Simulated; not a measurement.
# CdN3O6Rb, a composed functional: a self-consistent calculation at fixed positions

Program: an electronic-structure code (development build), plane waves with its own PAW datasets. The cell matches entry 1531097 of the Crystallography Open Database, at 1.034 times its volume per atom. It carries a charge of -1 e.

## Input

Lengths are in Å, energies in eV and positions fractional. Keys for the starting density, mixing and convergence are left out.

```yaml
crystal:
  lattice:
    - [3.857186, 2.226945, 3.11295]
    - [-3.857186, 2.226945, 3.11295]
    - [0.0, -4.453899, 3.11295]
  atoms:
    - { symbol: Cd, position: [0.0123, 0.0122, 0.0123] }
    - { symbol: "N", position: [0.0294, 0.0757, 0.4633] }
    - { symbol: "N", position: [0.4633, 0.0294, 0.0757] }
    - { symbol: "N", position: [0.0757, 0.4633, 0.0294] }
    - { symbol: O, position: [0.8367, 0.0636, 0.5892] }
    - { symbol: O, position: [0.5892, 0.8367, 0.0636] }
    - { symbol: O, position: [0.0636, 0.5892, 0.8367] }
    - { symbol: O, position: [0.2325, 0.0682, 0.577] }
    - { symbol: O, position: [0.577, 0.2325, 0.0682] }
    - { symbol: O, position: [0.0682, 0.577, 0.2325] }
    - { symbol: Rb, position: [0.5476, 0.5475, 0.5476] }
kpoints:
  mp_grid: { grid: [4, 4, 4], shift: [0.0, 0.0, 0.0] }
magnetization:
  spin_polarized: false
scf:
  occupations: { method: fermi_dirac, width: 0.0304 }
  lower_state_search: "off"
hamiltonian:
  pseudopotentials: { kind: paw }
  xc: { exchange: { rpw86: 0.76, rpbe: 0.24 }, correlation: pbe }
total_charge: -1
basis:
  ecutwfc: 420
```

## Result

- Free energy: -16171.4124 eV per cell, -1470.1284 eV per atom (its zero depends on the PAW datasets)
- Energy extrapolated to zero smearing: -16171.3912 eV per cell
- Valence electrons: 81
- k-points at the start of the run: 36
- Spin: not polarised

Electrons near each atom are the smooth valence density's integral over a sphere (radii in Å: Cd 1.40, N 1.02, O 0.95, Rb 1.40). The spheres may overlap, only waves up to 11 Å⁻¹ are summed, and the values aren't ionic charges.

| Atom | Electrons |
|---|---|
| Cd 1 | 18.58 |
| N 2 | 6.03 |
| N 3 | 6.03 |
| N 4 | 6.03 |
| O 5 | 5.98 |
| O 6 | 5.98 |
| O 7 | 5.98 |
| O 8 | 5.95 |
| O 9 | 5.95 |
| O 10 | 5.95 |
| Rb 11 | 7.46 |

Long-wave Fourier components of the smooth valence density, as the integral over the cell of the density times exp(-iG·r), in electrons:

| h k l | d, Å | Re | Im |
|---|---|---|---|
| 0 0 1 | 5.434 | 18.7 | -2.87 |
| 1 0 0 | 5.434 | 18.7 | -2.87 |
| 0 1 0 | 5.434 | 18.7 | -2.87 |
| 1 0 -1 | 3.857 | 8.89 | -2.41 |
| 0 1 -1 | 3.857 | 8.89 | 2.42 |
| 1 -1 0 | 3.857 | 8.89 | 2.40 |
| 0 1 1 | 3.827 | 9.19 | 1.55 |
| 1 0 1 | 3.827 | 9.18 | 1.54 |
| 1 1 0 | 3.827 | 9.19 | 1.55 |
| 1 -1 1 | 3.145 | -5.84 | 4.29 |
| 1 -1 -1 | 3.145 | -5.84 | -4.30 |
| 1 1 -1 | 3.145 | -5.84 | 4.31 |
| 1 1 1 | 3.113 | -1.84 | 12.4 |
| 0 0 2 | 2.717 | 25.8 | -16.3 |

This state isn't known to be the ground state.
